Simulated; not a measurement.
# H2Rh6, r2SCAN: a self-consistent calculation at fixed positions

Program: an electronic-structure code (development build), plane waves with its own PAW datasets. The cell is a known structure type with other elements put in, at an estimated volume. It was generated, and needn't be a real material.

## Input

Lengths are in Å, energies in eV and positions fractional. Keys for the starting density, mixing and convergence are left out.

```yaml
crystal:
  lattice:
    - [2.587613, 4.481874, 0.0]
    - [-2.587613, 4.481874, 0.0]
    - [0.0, 0.0, 4.126143]
  atoms:
    - { symbol: H, position: [0.3333, 0.3334, 0.25] }
    - { symbol: H, position: [0.6666, 0.6667, 0.75] }
    - { symbol: Rh, position: [0.833, 0.833, 0.25] }
    - { symbol: Rh, position: [0.167, 0.666, 0.75] }
    - { symbol: Rh, position: [0.334, 0.833, 0.25] }
    - { symbol: Rh, position: [0.167, 0.167, 0.75] }
    - { symbol: Rh, position: [0.833, 0.334, 0.25] }
    - { symbol: Rh, position: [0.666, 0.167, 0.75] }
kpoints:
  mp_grid: { grid: [4, 4, 4], shift: [0.0, 0.0, 0.5] }
magnetization:
  spin_polarized: false
scf:
  occupations: { method: gaussian, width: 0.059 }
  lower_state_search: "off"
hamiltonian:
  pseudopotentials: { kind: paw }
  xc: r2scan
basis:
  ecutwfc: 500
```

## Result

- Free energy: -38518.1130 eV per cell, -4814.7641 eV per atom (its zero depends on the PAW datasets)
- Energy extrapolated to zero smearing: -38518.1021 eV per cell
- Valence electrons: 104
- k-points at the start of the run: 14
- Spin: not polarised

Electrons near each atom are the smooth valence density's integral over a sphere (radii in Å: H 0.66, Rh 1.40). The spheres may overlap, only waves up to 11 Å⁻¹ are summed, and the values aren't ionic charges.

| Atom | Electrons |
|---|---|
| H 1 | 0.45 |
| H 2 | 0.45 |
| Rh 3 | 16.52 |
| Rh 4 | 16.52 |
| Rh 5 | 16.52 |
| Rh 6 | 16.52 |
| Rh 7 | 16.52 |
| Rh 8 | 16.52 |

Long-wave Fourier components of the smooth valence density, as its integral over the cell times exp(-iG·r), in electrons:

| h k l | d, Å | Re | Im |
|---|---|---|---|
| 0 1 0 | 4.482 | 12.7 | 0.00 |
| 1 0 0 | 4.482 | 12.7 | 0.00 |
| 1 1 0 | 4.482 | 12.7 | 0.00 |
| 0 1 1 | 3.036 | 17.7 | 0.00 |
| 0 1 -1 | 3.036 | -17.7 | 0.00 |
| 1 0 1 | 3.036 | 17.7 | 0.00 |
| 1 0 -1 | 3.036 | -17.7 | 0.00 |
| 1 1 1 | 3.036 | -17.7 | 0.00 |
| 1 1 -1 | 3.036 | 17.7 | 0.00 |
| 1 -1 0 | 2.588 | -17.5 | 0.00 |
| 1 2 0 | 2.588 | -17.5 | 0.00 |
| 2 1 0 | 2.588 | -17.5 | 0.00 |
| 0 2 0 | 2.241 | -24.0 | 0.00 |
| 2 0 0 | 2.241 | -24.0 | 0.00 |

This state isn't known to be the ground state.
